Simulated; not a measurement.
# B2Rb6As4, RPBE with spin-orbit coupling: a self-consistent calculation at fixed positions

Program: an electronic-structure code (development build), plane waves with its own PAW datasets. The cell is a known structure type with other elements put in, at an estimated volume. It was generated, and needn't be a real material.

## Input

Lengths are in Å, energies in eV and positions fractional. Keys for the starting density, mixing and convergence are left out.

```yaml
crystal:
  lattice:
    - [4.784317, 4.631749, 0.0]
    - [4.784317, -4.631749, 0.0]
    - [3.315216, 0.0, -8.852818]
  atoms:
    - { symbol: B, position: [0.2147, 0.7853, 0.75] }
    - { symbol: B, position: [0.7853, 0.2147, 0.25] }
    - { symbol: Rb, position: [0.15627, 0.84373, 0.25] }
    - { symbol: Rb, position: [0.84373, 0.15627, 0.75] }
    - { symbol: As, position: [0.09941, 0.65795, 0.64484] }
    - { symbol: As, position: [0.34205, 0.90059, 0.85516] }
    - { symbol: As, position: [0.90059, 0.34205, 0.35516] }
    - { symbol: As, position: [0.65795, 0.09941, 0.14484] }
    - { symbol: Rb, position: [0.34199, 0.24225, 0.4823] }
    - { symbol: Rb, position: [0.75775, 0.65801, 0.0177] }
    - { symbol: Rb, position: [0.65801, 0.75775, 0.5177] }
    - { symbol: Rb, position: [0.24225, 0.34199, 0.9823] }
kpoints:
  mp_grid: { grid: [3, 3, 2], shift: [0.5, 0.5, 0.0] }
magnetization:
  noncollinear: true
  spin_orbit: true
scf:
  occupations: { method: gaussian, width: 0.0661 }
hamiltonian:
  pseudopotentials: { kind: paw_fr }
  xc: rpbe
basis:
  ecutwfc: 420
```

## Result

- Free energy: -39413.3993 eV per cell, -3284.4499 eV per atom (its zero depends on the PAW datasets)
- Energy extrapolated to zero smearing: -39413.3993 eV per cell
- Valence electrons: 120
- k-points at the start of the run: 8
- Spin: spinor wavefunctions, with every site's spin moment under 0.01 μB

Electrons near each atom are the smooth valence density's integral over a sphere (radii in Å: B 1.15, Rb 1.40, As 1.40). The spheres may overlap, only waves up to 11 Å⁻¹ are summed, and the values aren't ionic charges.

| Atom | Electrons |
|---|---|
| B 1 | 3.30 |
| B 2 | 3.30 |
| Rb 3 | 7.47 |
| Rb 4 | 7.47 |
| As 5 | 14.42 |
| As 6 | 14.42 |
| As 7 | 14.42 |
| As 8 | 14.42 |
| Rb 9 | 7.48 |
| Rb 10 | 7.48 |
| Rb 11 | 7.48 |
| Rb 12 | 7.48 |

Long-wave Fourier components of the smooth valence density, as its integral over the cell times exp(-iG·r), in electrons:

| h k l | d, Å | Re | Im |
|---|---|---|---|
| 0 1 0 | 6.441 | 9.36 | 0.00 |
| 1 0 0 | 6.441 | 9.36 | 0.00 |
| 0 1 1 | 5.973 | -9.66 | 0.00 |
| 1 0 1 | 5.973 | 9.66 | 0.00 |
| 0 1 -1 | 4.677 | 36.5 | 0.00 |
| 1 0 -1 | 4.677 | -36.5 | 0.00 |
| 1 -1 0 | 4.632 | -35.9 | 0.00 |
| 1 1 0 | 4.481 | -2.40 | 0.00 |
| 0 0 2 | 4.426 | -4.97 | 0.00 |
| 0 1 2 | 4.172 | -3.85 | 0.00 |
| 1 0 2 | 4.172 | -3.85 | 0.00 |
| 1 -1 1 | 4.104 | 3.28 | 0.00 |
| 1 -1 -1 | 4.104 | -3.28 | 0.00 |
| 1 1 2 | 3.908 | 9.82 | 0.00 |

This state isn't known to be the ground state.
